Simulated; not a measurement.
# Cu2Sr2Bi4, PBE: a self-consistent calculation at fixed positions

Program: an electronic-structure code (development build), plane waves with its own PAW datasets. The cell is a known structure type with other elements put in, at an estimated volume. It was generated, and needn't be a real material.

## Input

Lengths are in Å, energies in eV and positions fractional. Keys for the starting density, mixing and convergence are left out.

```yaml
crystal:
  lattice:
    - [0.0, 4.63866805, 0.0]
    - [4.63866805, 0.0, 0.0]
    - [2.31933402, 2.31933402, -11.71314282]
  atoms:
    - { symbol: Cu, position: [0.75, 0.25, 0.5], spin: 1, spin_axis: [-0.76826, 0.5289, -0.36062] }
    - { symbol: Cu, position: [0.25, 0.75, 0.5], spin: 1, spin_axis: [0.87536, -0.4522, -0.17106] }
    - { symbol: Sr, position: [0.1143, 0.1143, 0.7714] }
    - { symbol: Sr, position: [0.8857, 0.8857, 0.2286] }
    - { symbol: Bi, position: [0.3265, 0.3265, 0.347] }
    - { symbol: Bi, position: [0.6735, 0.6735, 0.653] }
    - { symbol: Bi, position: [0.5, 0.0, 0.0] }
    - { symbol: Bi, position: [0.0, 0.5, 0.0] }
kpoints:
  mp_grid: { grid: [4, 4, 2], shift: [0.0, 0.0, 0.0] }
magnetization:
  noncollinear: true
  spin_orbit: false
scf:
  occupations: { method: fermi_dirac }
hamiltonian:
  pseudopotentials: { kind: paw }
  xc: pbe
basis:
  ecutwfc: 420
```

## Result

- Free energy: -69927.3279 eV per cell, -8740.9160 eV per atom (its zero depends on the PAW datasets)
- Energy extrapolated to zero smearing: -69927.2489 eV per cell
- Valence electrons: 118
- k-points at the start of the run: 14
- Spin: spinor wavefunctions, with every site's spin moment under 0.01 μB

Electrons near each atom are the smooth valence density's integral over a sphere (radii in Å: Cu 1.40, Sr 1.40, Bi 1.40). The spheres may overlap, only waves up to 11 Å⁻¹ are summed, and the values aren't ionic charges.

| Atom | Electrons |
|---|---|
| Cu 1 | 18.15 |
| Cu 2 | 18.15 |
| Sr 3 | 8.00 |
| Sr 4 | 8.00 |
| Bi 5 | 12.82 |
| Bi 6 | 12.82 |
| Bi 7 | 12.84 |
| Bi 8 | 12.84 |

Long-wave Fourier components of the smooth valence density, as its integral over the cell times exp(-iG·r), in electrons:

| h k l | d, Å | Re | Im |
|---|---|---|---|
| 0 0 1 | 11.713 | -22.5 | 0.00 |
| 0 0 2 | 5.857 | 36.5 | 0.00 |
| 0 1 1 | 4.550 | -0.18 | 0.00 |
| 1 0 1 | 4.550 | -0.18 | 0.00 |
| 0 1 0 | 4.550 | -0.18 | 0.00 |
| 1 0 0 | 4.550 | -0.18 | 0.00 |
| 0 1 2 | 3.988 | 13.5 | 0.00 |
| 0 1 -1 | 3.988 | 13.5 | 0.00 |
| 1 0 2 | 3.988 | 13.5 | 0.00 |
| 1 0 -1 | 3.988 | 13.5 | 0.00 |
| 0 0 3 | 3.904 | 2.36 | 0.00 |
| 0 1 3 | 3.296 | -20.8 | 0.00 |
| 0 1 -2 | 3.296 | -20.8 | 0.00 |
| 1 0 3 | 3.296 | -20.8 | 0.00 |

This state isn't known to be the ground state.
